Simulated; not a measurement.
# CuCd2P2O8, PBE: a self-consistent calculation at fixed positions

Program: an electronic-structure code (development build), plane waves with its own PAW datasets. The cell matches entry 2016837 of the Crystallography Open Database, at 0.974 times its volume per atom.

## Input

Lengths are in Å, energies in eV and positions fractional. Keys for the starting density, mixing and convergence are left out.

```yaml
crystal:
  lattice:
    - [4.755742, 0.0, 0.0]
    - [1.89851, 5.194663, 0.0]
    - [0.426443, 1.767629, 6.409279]
  atoms:
    - { symbol: Cu, position: [0.0, 0.0, 0.0] }
    - { symbol: Cd, position: [0.2932, 0.28014, 0.31066] }
    - { symbol: Cd, position: [0.7068, 0.71986, 0.68934] }
    - { symbol: P, position: [0.37203, 0.3199, 0.78682] }
    - { symbol: P, position: [0.62797, 0.6801, 0.21318] }
    - { symbol: O, position: [0.798, 0.3928, 0.3243] }
    - { symbol: O, position: [0.202, 0.6072, 0.6757] }
    - { symbol: O, position: [0.311, 0.6921, 0.1636] }
    - { symbol: O, position: [0.689, 0.3079, 0.8364] }
    - { symbol: O, position: [0.2297, 0.2256, 0.9932] }
    - { symbol: O, position: [0.7703, 0.7744, 0.0068] }
    - { symbol: O, position: [0.3801, 0.1346, 0.6523] }
    - { symbol: O, position: [0.6199, 0.8654, 0.3477] }
kpoints:
  mp_grid: { grid: [4, 4, 3], shift: [0.5, 0.0, 0.0] }
magnetization:
  spin_polarized: false
scf:
  occupations: { method: cold, width: 0.0882 }
  lower_state_search: "off"
hamiltonian:
  pseudopotentials: { kind: paw }
  xc: pbe
basis:
  ecutwfc: 420
```

## Result

- Free energy: -29186.6048 eV per cell, -2245.1234 eV per atom (its zero depends on the PAW datasets)
- Energy extrapolated to zero smearing: -29186.5994 eV per cell
- Valence electrons: 117
- k-points at the start of the run: 24
- Spin: not polarised

Electrons near each atom are the smooth valence density's integral over a sphere (radii in Å: Cu 1.40, Cd 1.40, P 1.39, O 0.95). The spheres may overlap, only waves up to 11 Å⁻¹ are summed, and the values aren't ionic charges.

| Atom | Electrons |
|---|---|
| Cu 1 | 19.10 |
| Cd 2 | 18.70 |
| Cd 3 | 18.70 |
| P 4 | 10.08 |
| P 5 | 10.08 |
| O 6 | 5.90 |
| O 7 | 5.90 |
| O 8 | 5.92 |
| O 9 | 5.92 |
| O 10 | 5.94 |
| O 11 | 5.94 |
| O 12 | 5.92 |
| O 13 | 5.92 |

Long-wave Fourier components of the smooth valence density, as the integral over the cell of the density times exp(-iG·r), in electrons:

| h k l | d, Å | Re | Im |
|---|---|---|---|
| 0 0 1 | 6.409 | 11.5 | 0.00 |
| 0 1 0 | 5.008 | 4.28 | 0.00 |
| 0 1 1 | 4.581 | 2.38 | 0.00 |
| 1 0 0 | 4.465 | -3.39 | 0.00 |
| 1 1 0 | 4.093 | -20.1 | 0.00 |
| 1 1 1 | 3.787 | 24.3 | 0.00 |
| 1 0 -1 | 3.720 | 37.3 | 0.00 |
| 1 0 1 | 3.609 | 2.98 | 0.00 |
| 0 1 -1 | 3.518 | 30.8 | 0.00 |
| 0 0 2 | 3.205 | -12.3 | 0.00 |
| 1 1 -1 | 3.188 | 23.6 | 0.00 |
| 0 1 2 | 3.099 | 51.1 | 0.00 |
| 1 -1 0 | 2.882 | 38.1 | 0.00 |
| 1 -1 -1 | 2.818 | 6.83 | 0.00 |

This state isn't known to be the ground state.
